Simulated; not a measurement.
# C4Nd2, PBE +U: a self-consistent calculation at fixed positions

Program: an electronic-structure code (development build), plane waves with its own PAW datasets. The cell matches entry 1528323 of the Crystallography Open Database, at 0.984 times its volume per atom.

## Input

Lengths are in Å, energies in eV and positions fractional. Keys for the starting density, mixing and convergence are left out.

```yaml
crystal:
  lattice:
    - [0.0, 3.79987608, 0.0]
    - [1.89993804, -1.89993804, 3.1781686]
    - [-3.79987608, 0.0, 6.35633721]
  atoms:
    - { symbol: C, position: [0.1995, 0.399, 0.1995] }
    - { symbol: C, position: [0.6995, 0.399, 0.6995] }
    - { symbol: C, position: [0.3005, 0.601, 0.3005] }
    - { symbol: C, position: [0.8005, 0.601, 0.8005] }
    - { symbol: Nd, position: [0.0, 0.0, 0.0], spin: 3.0 }
    - { symbol: Nd, position: [0.5, 0.0, 0.5], spin: -3.0 }
kpoints:
  mp_grid: { grid: [6, 6, 3], shift: [0.0, 0.0, 0.5] }
magnetization:
  spin_polarized: true
scf:
  occupations: { method: methfessel_paxton, width: 0.2268 }
hamiltonian:
  pseudopotentials: { kind: paw }
  xc: pbe
  hubbard:
    projectors: all-electron-ortho-atomic
    sites: [{ species: Nd, l: f, u_eff: 5.05 }]
basis:
  ecutwfc: 420
```

## Result

- Free energy: -15665.1543 eV per cell, -2610.8591 eV per atom (its zero depends on the PAW datasets)
- Energy extrapolated to zero smearing: -15665.1531 eV per cell
- Valence electrons: 44
- k-points at the start of the run: 56 (the crystal's symmetry wasn't imposed)
- Spin: collinear
- Total spin moment of the cell: about 0.0 μB

Electrons near each atom are the smooth valence density's integral over a sphere (radii in Å: C 1.06, Nd 1.40). The spheres may overlap, only waves up to 11 Å⁻¹ are summed, and the values aren't ionic charges. The spin moments are the program's own, from other spheres that don't overlap.

| Atom | Electrons | Spin moment, μB |
|---|---|---|
| C 1 | 4.25 | -0.01 |
| C 2 | 4.25 | 0.01 |
| C 3 | 4.25 | 0.01 |
| C 4 | 4.25 | -0.01 |
| Nd 5 | 11.48 | 2.94 |
| Nd 6 | 11.48 | -2.94 |

Long-wave Fourier components of the smooth valence density, as its integral over the cell times exp(-iG·r), in electrons:

| h k l | d, Å | Re | Im |
|---|---|---|---|
| 0 0 2 | 3.261 | 6.09 | 0.00 |
| 1 0 1 | 3.261 | 6.10 | 0.00 |
| 1 -1 -1 | 3.261 | 6.10 | 0.00 |
| 0 1 0 | 3.261 | 6.09 | 0.00 |
| 0 1 2 | 3.178 | 16.4 | 0.00 |
| 1 0 -1 | 2.687 | 19.8 | 0.00 |
| 1 -1 1 | 2.687 | 19.8 | 0.00 |
| 1 0 3 | 2.052 | 8.21 | 0.00 |
| 1 -1 -3 | 2.052 | 8.21 | 0.00 |
| 1 1 1 | 2.052 | 8.21 | 0.00 |
| 1 -2 -1 | 2.052 | 8.21 | 0.00 |
| 0 1 -2 | 1.900 | 9.81 | 0.00 |
| 2 -1 0 | 1.900 | 9.79 | 0.00 |
| 0 1 4 | 1.851 | 6.16 | 0.00 |

This state isn't known to be the ground state. An open f shell has many self-consistent states, and a run often ends in a higher one.
